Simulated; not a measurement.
# Au2Ce2, PBE: a self-consistent calculation at fixed positions

Program: an electronic-structure code (development build), plane waves with its own PAW datasets. The cell is a known structure type with other elements put in, at an estimated volume. It was generated, and needn't be a real material.

## Input

Lengths are in Å, energies in eV and positions fractional. Keys for the starting density, mixing and convergence are left out.

```yaml
crystal:
  lattice:
    - [7.44402605, 0.0, 0.0]
    - [0.0, 3.72201303, 0.0]
    - [0.0, 0.0, 3.72201303]
  atoms:
    - { symbol: Au, position: [0.0, 0.0, 0.0], spin: 0.0 }
    - { symbol: Au, position: [0.5, 0.0, 0.0], spin: 0.0 }
    - { symbol: Ce, position: [0.25, 0.5, 0.5], spin: 1.0 }
    - { symbol: Ce, position: [0.75, 0.5, 0.5], spin: 1.0 }
kpoints:
  mp_grid: { grid: [3, 5, 5], shift: [0.0, 0.5, 0.5] }
magnetization:
  spin_polarized: true
scf:
  occupations: { method: gaussian, width: 0.0222 }
hamiltonian:
  pseudopotentials: { kind: paw }
  xc: pbe
basis:
  ecutwfc: 420
```

## Result

- Free energy: -39452.2236 eV per cell, -9863.0559 eV per atom (its zero depends on the PAW datasets)
- Energy extrapolated to zero smearing: -39452.2220 eV per cell
- Valence electrons: 62
- k-points at the start of the run: 38 (the crystal's symmetry wasn't imposed)
- Spin: collinear
- Total spin moment of the cell: about 1.9 μB

Electrons near each atom are the smooth valence density's integral over a sphere (radii in Å: Au 1.40, Ce 1.40). The spheres may overlap, only waves up to 11 Å⁻¹ are summed, and the values aren't ionic charges. The spin moments are the program's own, from other spheres that don't overlap.

| Atom | Electrons | Spin moment, μB |
|---|---|---|
| Au 1 | 17.86 | -0.01 |
| Au 2 | 17.86 | -0.01 |
| Ce 3 | 9.30 | 0.86 |
| Ce 4 | 9.30 | 0.86 |

Long-wave Fourier components of the smooth valence density, as the integral over the cell of the density times exp(-iG·r), in electrons:

| h k l | d, Å | Re | Im |
|---|---|---|---|
| 0 0 1 | 3.722 | 15.2 | 0.00 |
| 0 1 0 | 3.722 | 15.2 | 0.00 |
| 2 0 0 | 3.722 | 15.2 | 0.00 |
| 0 1 1 | 2.632 | 27.6 | 0.00 |
| 0 1 -1 | 2.632 | 27.6 | 0.00 |
| 2 0 1 | 2.632 | 27.6 | 0.00 |
| 2 0 -1 | 2.632 | 27.6 | 0.00 |
| 2 1 0 | 2.632 | 27.6 | 0.00 |
| 2 -1 0 | 2.632 | 27.6 | 0.00 |
| 2 1 1 | 2.149 | 11.3 | 0.00 |
| 2 1 -1 | 2.149 | 11.3 | 0.00 |
| 2 -1 1 | 2.149 | 11.3 | 0.00 |
| 2 -1 -1 | 2.149 | 11.3 | 0.00 |
| 0 0 2 | 1.861 | 14.4 | 0.00 |

A later search on this cell and these settings reached a state 1.5 meV per atom lower, so the state above isn't the ground state. An open f shell has many self-consistent states, and a run often ends in a higher one.
